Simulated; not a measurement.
# Ti2O4, r2SCAN with spin-orbit coupling: a self-consistent calculation at fixed positions

Program: an electronic-structure code (development build), plane waves with its own PAW datasets. The cell is strained, with displaced atoms. It was generated, and needn't be a real material.

## Input

Lengths are in Å, energies in eV and positions fractional. Keys for the starting density, mixing and convergence are left out.

```yaml
crystal:
  lattice:
    - [-1.93845259, 1.93845435, 4.87664424]
    - [1.93811555, -1.93814974, 4.8763892]
    - [1.9385374, 1.93823455, -4.87652317]
  atoms:
    - { symbol: Ti, position: [0.00587737, 0.01291417, 0.02461662], spin: 1, spin_axis: [0.34653, 0.34647, -0.87171] }
    - { symbol: Ti, position: [0.75878332, 0.26977967, 0.51902538], spin: 1, spin_axis: [0.34653, 0.34647, -0.87171] }
    - { symbol: O, position: [0.16383342, 0.19565714, 0.99996132] }
    - { symbol: O, position: [0.9368084, 0.44202887, 0.51054326] }
    - { symbol: O, position: [0.56716838, 0.07350077, 0.50679399] }
    - { symbol: O, position: [0.81134399, 0.83067887, 0.99748375] }
kpoints:
  mp_grid: { grid: [5, 5, 7], shift: [0.5, 0.5, 0.5] }
magnetization:
  noncollinear: true
  spin_orbit: true
scf:
  occupations: { method: fermi_dirac }
hamiltonian:
  pseudopotentials: { kind: paw_fr }
  xc: r2scan
basis:
  ecutwfc: 500
```

## Result

- Free energy: -7288.2745 eV per cell, -1214.7124 eV per atom (its zero depends on the PAW datasets)
- Energy extrapolated to zero smearing: -7288.2745 eV per cell
- Valence electrons: 48
- k-points at the start of the run: 175
- Spin: spinor wavefunctions, with every site's spin moment under 0.01 μB

Electrons near each atom are the smooth valence density's integral over a sphere (radii in Å: Ti 1.40, O 0.95). The spheres may overlap, only waves up to 11 Å⁻¹ are summed, and the values aren't ionic charges.

| Atom | Electrons |
|---|---|
| Ti 1 | 12.45 |
| Ti 2 | 12.13 |
| O 3 | 5.82 |
| O 4 | 5.87 |
| O 5 | 5.80 |
| O 6 | 5.89 |

Long-wave Fourier components of the smooth valence density, as its integral over the cell times exp(-iG·r), in electrons:

| h k l | d, Å | Re | Im |
|---|---|---|---|
| 1 1 -1 | 4.877 | 0.55 | 0.91 |
| 1 0 0 | 3.603 | 13.0 | 12.0 |
| 1 0 -1 | 3.603 | 13.2 | -10.8 |
| 0 1 -1 | 3.603 | 12.2 | 12.4 |
| 0 1 0 | 3.602 | 10.9 | -13.0 |
| 0 0 1 | 2.741 | -0.01 | 0.30 |
| 1 -1 0 | 2.741 | -0.10 | 0.89 |
| 2 1 -1 | 2.491 | -2.24 | 0.98 |
| 2 1 -2 | 2.491 | -1.49 | -0.94 |
| 1 2 -2 | 2.491 | -2.00 | 2.97 |
| 1 2 -1 | 2.491 | -0.86 | -1.06 |
| 2 2 -2 | 2.438 | 9.28 | -0.22 |
| 2 0 -1 | 2.390 | 2.18 | -0.29 |
| 1 1 -2 | 2.390 | 1.95 | 1.34 |

This state isn't known to be the ground state.
